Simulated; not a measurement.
# ZrK2B2O6, a composed functional: a self-consistent calculation at fixed positions

Program: an electronic-structure code (development build), plane waves with its own PAW datasets. The cell matches entry 4331426 of the Crystallography Open Database, at 1.009 times its volume per atom.

## Input

Lengths are in Å, energies in eV and positions fractional. Keys for the starting density, mixing and convergence are left out.

```yaml
crystal:
  lattice:
    - [2.649482, 4.589035, 0.0]
    - [-2.649482, 4.589035, 0.0]
    - [0.0, -3.059357, 5.856975]
  atoms:
    - { symbol: Zr, position: [0.0, 0.0, 0.0] }
    - { symbol: K, position: [0.20963, 0.20963, 0.62889] }
    - { symbol: K, position: [0.79037, 0.79037, 0.37111] }
    - { symbol: B, position: [0.4033, 0.4034, 0.21] }
    - { symbol: B, position: [0.5967, 0.5966, 0.79] }
    - { symbol: O, position: [0.25359, 0.25359, 0.21267] }
    - { symbol: O, position: [0.70549, 0.25359, 0.21267] }
    - { symbol: O, position: [0.25359, 0.70549, 0.21267] }
    - { symbol: O, position: [0.29451, 0.74641, 0.78733] }
    - { symbol: O, position: [0.74641, 0.74641, 0.78733] }
    - { symbol: O, position: [0.74641, 0.29451, 0.78733] }
kpoints:
  mp_grid: { grid: [4, 4, 3], shift: [0.5, 0.5, 0.5] }
magnetization:
  spin_polarized: false
scf:
  occupations: { method: cold, width: 0.0298 }
  lower_state_search: "off"
hamiltonian:
  pseudopotentials: { kind: paw }
  xc: { exchange: r2scan, correlation: pbe }
basis:
  ecutwfc: 500
```

## Result

- Free energy: -11020.4407 eV per cell, -1001.8582 eV per atom (its zero depends on the PAW datasets)
- Energy extrapolated to zero smearing: -11020.4407 eV per cell
- Valence electrons: 72
- k-points at the start of the run: 24
- Spin: not polarised

Electrons near each atom are the smooth valence density's integral over a sphere (radii in Å: Zr 1.40, K 1.40, B 1.15, O 0.95). The spheres may overlap, only waves up to 11 Å⁻¹ are summed, and the values aren't ionic charges.

| Atom | Electrons |
|---|---|
| Zr 1 | 10.26 |
| K 2 | 7.87 |
| K 3 | 7.87 |
| B 4 | 5.23 |
| B 5 | 5.23 |
| O 6 | 5.94 |
| O 7 | 5.94 |
| O 8 | 5.94 |
| O 9 | 5.94 |
| O 10 | 5.94 |
| O 11 | 5.94 |

Long-wave Fourier components of the smooth valence density, as its integral over the cell times exp(-iG·r), in electrons:

| h k l | d, Å | Re | Im |
|---|---|---|---|
| 0 0 1 | 5.857 | 8.23 | 0.00 |
| 0 1 0 | 4.440 | 5.00 | 0.00 |
| 1 0 0 | 4.440 | 5.00 | 0.00 |
| 1 1 -1 | 4.440 | 5.00 | 0.00 |
| 0 1 -1 | 4.068 | 7.59 | 0.00 |
| 1 0 -1 | 4.068 | 7.59 | 0.00 |
| 1 1 0 | 4.068 | 7.59 | 0.00 |
| 0 1 1 | 3.173 | -0.38 | 0.00 |
| 1 1 -2 | 3.173 | -0.38 | 0.00 |
| 1 0 1 | 3.173 | -0.38 | 0.00 |
| 0 0 2 | 2.929 | -21.0 | 0.00 |
| 0 1 -2 | 2.790 | 23.0 | 0.00 |
| 1 1 1 | 2.790 | 23.0 | 0.00 |
| 1 0 -2 | 2.790 | 23.0 | 0.00 |

This state isn't known to be the ground state.
